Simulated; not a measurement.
# Ge8La4Pt4, PBE: a self-consistent calculation at fixed positions

Program: an electronic-structure code (development build), plane waves with its own PAW datasets. The cell is a known structure type with other elements put in, at an estimated volume. It was generated, and needn't be a real material.

## Input

Lengths are in Å, energies in eV and positions fractional. Keys for the starting density, mixing and convergence are left out.

```yaml
crystal:
  lattice:
    - [0.0, 0.0, 9.085725]
    - [4.496554, 0.0, 0.0]
    - [2.248277, 8.504014, -4.542862]
  atoms:
    - { symbol: Ge, position: [0.638, 0.205, 0.59] }
    - { symbol: Ge, position: [0.048, 0.795, 0.41] }
    - { symbol: Ge, position: [0.362, 0.795, 0.41] }
    - { symbol: Ge, position: [0.952, 0.205, 0.59] }
    - { symbol: Ge, position: [0.074, 0.426, 0.148] }
    - { symbol: Ge, position: [0.926, 0.574, 0.852] }
    - { symbol: La, position: [0.702, 0.798, 0.404] }
    - { symbol: La, position: [0.298, 0.202, 0.596] }
    - { symbol: La, position: [0.266, 0.0, 0.0] }
    - { symbol: La, position: [0.734, 0.0, 0.0] }
    - { symbol: Pt, position: [0.38, 0.355, 0.29] }
    - { symbol: Pt, position: [0.09, 0.645, 0.71] }
    - { symbol: Pt, position: [0.62, 0.645, 0.71] }
    - { symbol: Pt, position: [0.91, 0.355, 0.29] }
    - { symbol: Ge, position: [0.574, 0.426, 0.148] }
    - { symbol: Ge, position: [0.426, 0.574, 0.852] }
kpoints:
  mp_grid: { grid: [3, 4, 2], shift: [0.5, 0.0, 0.5] }
magnetization:
  spin_polarized: false
scf:
  occupations: { method: fermi_dirac }
  lower_state_search: "off"
hamiltonian:
  pseudopotentials: { kind: paw }
  xc: pbe
basis:
  ecutwfc: 420
```

## Result

- Free energy: -109466.7559 eV per cell, -6841.6722 eV per atom (its zero depends on the PAW datasets)
- Energy extrapolated to zero smearing: -109466.6645 eV per cell
- Valence electrons: 228
- k-points at the start of the run: 12
- Spin: not polarised

Electrons near each atom are the smooth valence density's integral over a sphere (radii in Å: Ge 1.40, La 1.40, Pt 1.40). The spheres may overlap, only waves up to 11 Å⁻¹ are summed, and the values aren't ionic charges.

| Atom | Electrons |
|---|---|
| Ge 1 | 13.02 |
| Ge 2 | 13.03 |
| Ge 3 | 13.02 |
| Ge 4 | 13.03 |
| Ge 5 | 13.05 |
| Ge 6 | 13.05 |
| La 7 | 8.34 |
| La 8 | 8.34 |
| La 9 | 8.14 |
| La 10 | 8.14 |
| Pt 11 | 17.08 |
| Pt 12 | 17.08 |
| Pt 13 | 17.08 |
| Pt 14 | 17.08 |
| Ge 15 | 13.02 |
| Ge 16 | 13.02 |

Long-wave Fourier components of the smooth valence density, as its integral over the cell times exp(-iG·r), in electrons:

| h k l | d, Å | Re | Im |
|---|---|---|---|
| 0 0 1 | 8.504 | -26.4 | 0.00 |
| 1 0 0 | 8.014 | 4.44 | 0.00 |
| 1 0 -1 | 8.014 | 4.45 | 0.00 |
| 1 0 1 | 4.810 | -14.9 | 0.00 |
| 1 0 -2 | 4.810 | -14.9 | 0.00 |
| 2 0 -1 | 4.543 | -27.4 | 0.00 |
| 0 1 0 | 4.347 | -45.9 | 0.00 |
| 0 1 1 | 4.347 | -45.9 | 0.00 |
| 0 0 2 | 4.252 | -25.1 | 0.00 |
| 1 -1 -1 | 4.030 | 6.26 | 0.00 |
| 1 1 0 | 4.030 | 6.26 | 0.00 |
| 2 0 0 | 4.007 | 33.0 | 0.00 |
| 2 0 -2 | 4.007 | 33.0 | 0.00 |
| 1 -1 0 | 3.642 | -11.0 | 0.00 |

This state isn't known to be the ground state.
